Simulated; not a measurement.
# Mn2Sn2Sr2VF3K, PBE +U: a self-consistent calculation at fixed positions

Program: an electronic-structure code (development build), plane waves with its own PAW datasets. The cell is a stack of two films. It was generated, and needn't be a real material.

## Input

Lengths are in Å, energies in eV and positions fractional. Keys for the starting density, mixing and convergence are left out.

```yaml
crystal:
  lattice:
    - [4.398813, 0.001922, 0.016099]
    - [-0.001922, -4.460109, 0.005141]
    - [0.047353, -0.015122, 13.139628]
  atoms:
    - { symbol: Mn, position: [0.117294, 0.099582, 0.346765], spin: 4.5 }
    - { symbol: Mn, position: [0.625105, 0.575307, 0.339761], spin: -4.5 }
    - { symbol: Sn, position: [0.637109, 0.147005, 0.105513], spin: 0.0 }
    - { symbol: Sn, position: [0.131953, 0.615494, 0.559439], spin: 0.0 }
    - { symbol: Sr, position: [0.611994, 0.150662, 0.488922], spin: 0.0 }
    - { symbol: Sr, position: [0.14851, 0.626411, 0.199266], spin: 0.0 }
    - { symbol: V, position: [0.36182, 0.111642, 0.783192], spin: 2.0 }
    - { symbol: F, position: [0.381046, 0.588614, 0.782296], spin: 0.0 }
    - { symbol: F, position: [0.875157, 0.080003, 0.7748], spin: 0.0 }
    - { symbol: F, position: [0.385287, 0.06716, 0.910379], spin: 0.0 }
    - { symbol: K, position: [0.890125, 0.609506, 0.917932], spin: 0.0 }
kpoints:
  mp_grid: { grid: [4, 4, 2], shift: [0.5, 0.0, 0.0] }
magnetization:
  spin_polarized: true
scf:
  occupations: { method: methfessel_paxton, width: 0.1115 }
hamiltonian:
  pseudopotentials: { kind: paw }
  xc: pbe
  hubbard:
    projectors: all-electron-ortho-atomic
    sites:
      - { species: Mn, l: d, u: 6.89, j: 0.6 }
      - { species: V, l: d, u: 6.79, j: 0.4 }
basis:
  ecutwfc: 420
```

## Result

- Free energy: -33803.3646 eV per cell, -3073.0331 eV per atom (its zero depends on the PAW datasets)
- Energy extrapolated to zero smearing: -33803.3655 eV per cell
- Valence electrons: 121
- k-points at the start of the run: 16
- Spin: collinear
- Total spin moment of the cell: about 3.1 μB

Electrons near each atom are the smooth valence density's integral over a sphere (radii in Å: Mn 1.40, Sn 1.40, Sr 1.40, V 1.40, F 0.96, K 1.40). The spheres may overlap, only waves up to 11 Å⁻¹ are summed, and the values aren't ionic charges. The spin moments are the program's own, from other spheres that don't overlap.

| Atom | Electrons | Spin moment, μB |
|---|---|---|
| Mn 1 | 13.85 | 4.66 |
| Mn 2 | 14.09 | -3.94 |
| Sn 3 | 12.14 | -0.12 |
| Sn 4 | 12.15 | 0.03 |
| Sr 5 | 8.23 | 0.00 |
| Sr 6 | 8.20 | -0.06 |
| V 7 | 12.66 | 1.84 |
| F 8 | 6.70 | 0.01 |
| F 9 | 6.70 | 0.01 |
| F 10 | 6.84 | 0.02 |
| K 11 | 7.83 | 0.00 |

Long-wave Fourier components of the smooth valence density, as its integral over the cell times exp(-iG·r), in electrons:

| h k l | d, Å | Re | Im |
|---|---|---|---|
| 0 0 1 | 13.139 | -6.17 | -3.51 |
| 0 0 2 | 6.570 | -13.5 | 23.3 |
| 0 1 0 | 4.460 | 5.24 | -8.29 |
| 1 0 0 | 4.399 | -6.96 | -7.80 |
| 0 0 3 | 4.380 | -9.87 | -8.65 |
| 0 1 1 | 4.226 | 9.81 | 1.75 |
| 0 1 -1 | 4.220 | 8.50 | -11.8 |
| 1 0 1 | 4.180 | 3.55 | 2.75 |
| 1 0 -1 | 4.162 | -18.5 | 8.90 |
| 0 1 2 | 3.694 | -0.40 | 6.29 |
| 0 1 -2 | 3.686 | -5.61 | -3.78 |
| 1 0 2 | 3.667 | 5.16 | 5.99 |
| 1 0 -2 | 3.643 | 0.25 | 12.9 |
| 0 0 4 | 3.285 | -7.36 | -27.0 |

This state isn't known to be the ground state.
